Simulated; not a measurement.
# S2O8Co2, PBE: a self-consistent calculation at fixed positions

Program: an electronic-structure code (development build), plane waves with its own PAW datasets. The cell matches entry 2310569 of the Crystallography Open Database, at 1.047 times its volume per atom.

## Input

Lengths are in Å, energies in eV and positions fractional. Keys for the starting density, mixing and convergence are left out.

```yaml
crystal:
  lattice:
    - [8.80281095, 0.0, 0.0]
    - [0.0, 6.8026336, 0.0]
    - [-0.53759081, 0.0, 4.7927092]
  atoms:
    - { symbol: S, position: [0.32, 0.25, 0.98] }
    - { symbol: S, position: [0.68, 0.75, 0.02] }
    - { symbol: O, position: [0.38, 0.25, 0.71] }
    - { symbol: O, position: [0.62, 0.75, 0.29] }
    - { symbol: Co, position: [0.0, 0.0, 0.0] }
    - { symbol: Co, position: [0.0, 0.5, 0.0] }
    - { symbol: O, position: [0.15, 0.25, 0.92] }
    - { symbol: O, position: [0.85, 0.75, 0.08] }
    - { symbol: O, position: [0.38, 0.07, 0.12] }
    - { symbol: O, position: [0.62, 0.57, 0.88] }
    - { symbol: O, position: [0.62, 0.93, 0.88] }
    - { symbol: O, position: [0.38, 0.43, 0.12] }
kpoints:
  mp_grid: { grid: [2, 3, 4], shift: [0.5, 0.0, 0.0] }
magnetization:
  spin_polarized: true
scf:
  occupations: { method: fermi_dirac }
hamiltonian:
  pseudopotentials: { kind: paw }
  xc: pbe
basis:
  ecutwfc: 420
```

## Result

- Free energy: -16579.7711 eV per cell, -1381.6476 eV per atom (its zero depends on the PAW datasets)
- Energy extrapolated to zero smearing: -16579.6877 eV per cell
- Valence electrons: 94
- k-points at the start of the run: 8
- Spin: collinear
- Total spin moment of the cell: about 6.0 μB

Electrons near each atom are the smooth valence density's integral over a sphere (radii in Å: S 1.32, O 0.95, Co 1.39). The spheres may overlap, only waves up to 11 Å⁻¹ are summed, and the values aren't ionic charges. The spin moments are the program's own, from other spheres that don't overlap.

| Atom | Electrons | Spin moment, μB |
|---|---|---|
| S 1 | 10.30 | -0.01 |
| S 2 | 10.30 | -0.01 |
| O 3 | 5.83 | 0.25 |
| O 4 | 5.83 | 0.25 |
| Co 5 | 15.73 | 2.02 |
| Co 6 | 15.73 | 2.02 |
| O 7 | 5.90 | 0.02 |
| O 8 | 5.90 | 0.02 |
| O 9 | 5.82 | 0.18 |
| O 10 | 5.82 | 0.18 |
| O 11 | 5.82 | 0.18 |
| O 12 | 5.82 | 0.18 |

Long-wave Fourier components of the smooth valence density, as the integral over the cell of the density times exp(-iG·r), in electrons:

| h k l | d, Å | Re | Im |
|---|---|---|---|
| 1 0 0 | 8.748 | 8.67 | 0.00 |
| 1 1 0 | 5.370 | -30.6 | 0.00 |
| 1 -1 0 | 5.370 | 30.6 | 0.00 |
| 0 0 1 | 4.793 | 59.4 | 0.00 |
| 1 0 -1 | 4.416 | 19.9 | 0.00 |
| 2 0 0 | 4.374 | 22.8 | 0.00 |
| 1 0 1 | 4.019 | 23.4 | 0.00 |
| 0 1 1 | 3.918 | 9.58 | 0.00 |
| 0 1 -1 | 3.918 | -9.58 | 0.00 |
| 1 1 -1 | 3.704 | -14.6 | 0.00 |
| 1 -1 -1 | 3.704 | 14.6 | 0.00 |
| 2 1 0 | 3.679 | 13.3 | 0.00 |
| 2 -1 0 | 3.679 | -13.3 | 0.00 |
| 1 1 1 | 3.460 | -14.5 | 0.00 |

This state isn't known to be the ground state.
